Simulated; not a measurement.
# EuSi2Au2, r2SCAN: a self-consistent calculation at fixed positions

Program: an electronic-structure code (development build), plane waves with its own PAW datasets. The cell is a known structure type with other elements put in, then strained and with its atoms displaced. It was generated, and needn't be a real material.

## Input

Lengths are in Å, energies in eV and positions fractional. Keys for the starting density, mixing and convergence are left out.

```yaml
crystal:
  lattice:
    - [-0.013197, 4.283531, 0.019102]
    - [4.277646, -0.013197, -0.001996]
    - [2.134701, 2.111471, -5.257085]
  atoms:
    - { symbol: Eu, position: [0.980086, 0.009393, 0.005125] }
    - { symbol: Si, position: [0.387901, 0.376601, 0.244105] }
    - { symbol: Si, position: [0.609531, 0.631727, 0.73464] }
    - { symbol: Au, position: [0.774075, 0.239419, 0.500692] }
    - { symbol: Au, position: [0.220185, 0.727258, 0.527162] }
kpoints:
  mp_grid: { grid: [5, 5, 4], shift: [0.5, 0.0, 0.5] }
magnetization:
  spin_polarized: false
scf:
  occupations: { method: fermi_dirac, width: 0.0222 }
  lower_state_search: standard
hamiltonian:
  pseudopotentials: { kind: paw }
  xc: r2scan
basis:
  ecutwfc: 500
```

## Result

- Free energy: -36380.4280 eV per cell, -7276.0856 eV per atom (its zero depends on the PAW datasets)
- Valence electrons: 63
- Spin: not polarised

Electrons near each atom are the smooth valence density's integral over a sphere (radii in Å: Eu 1.40, Si 1.40, Au 1.40). The spheres may overlap, only waves up to 11 Å⁻¹ are summed, and the values aren't ionic charges.

| Atom | Electrons |
|---|---|
| Eu 1 | 14.66 |
| Si 2 | 3.41 |
| Si 3 | 3.67 |
| Au 4 | 18.14 |
| Au 5 | 18.15 |

Long-wave Fourier components of the smooth valence density, as its integral over the cell times exp(-iG·r), in electrons:

| h k l | d, Å | Re | Im |
|---|---|---|---|
| 0 0 1 | 5.266 | -18.4 | 2.36 |
| 1 0 0 | 3.980 | 13.6 | 1.55 |
| 0 1 1 | 3.964 | 7.76 | -1.22 |
| 0 1 0 | 3.962 | 8.00 | -0.76 |
| 1 0 1 | 3.955 | 6.92 | 1.11 |
| 1 -1 0 | 3.036 | -11.8 | 3.91 |
| 1 1 1 | 3.018 | -11.7 | -0.39 |
| 1 0 -1 | 2.727 | 4.29 | 0.74 |
| 0 1 2 | 2.715 | 12.4 | -1.14 |
| 0 1 -1 | 2.712 | 12.3 | 0.16 |
| 1 0 2 | 2.703 | 9.82 | 0.69 |
| 1 -1 -1 | 2.638 | 28.5 | 1.81 |
| 0 0 2 | 2.633 | 27.0 | -4.30 |
| 1 1 0 | 2.624 | 28.4 | 3.01 |

This state isn't known to be the ground state.
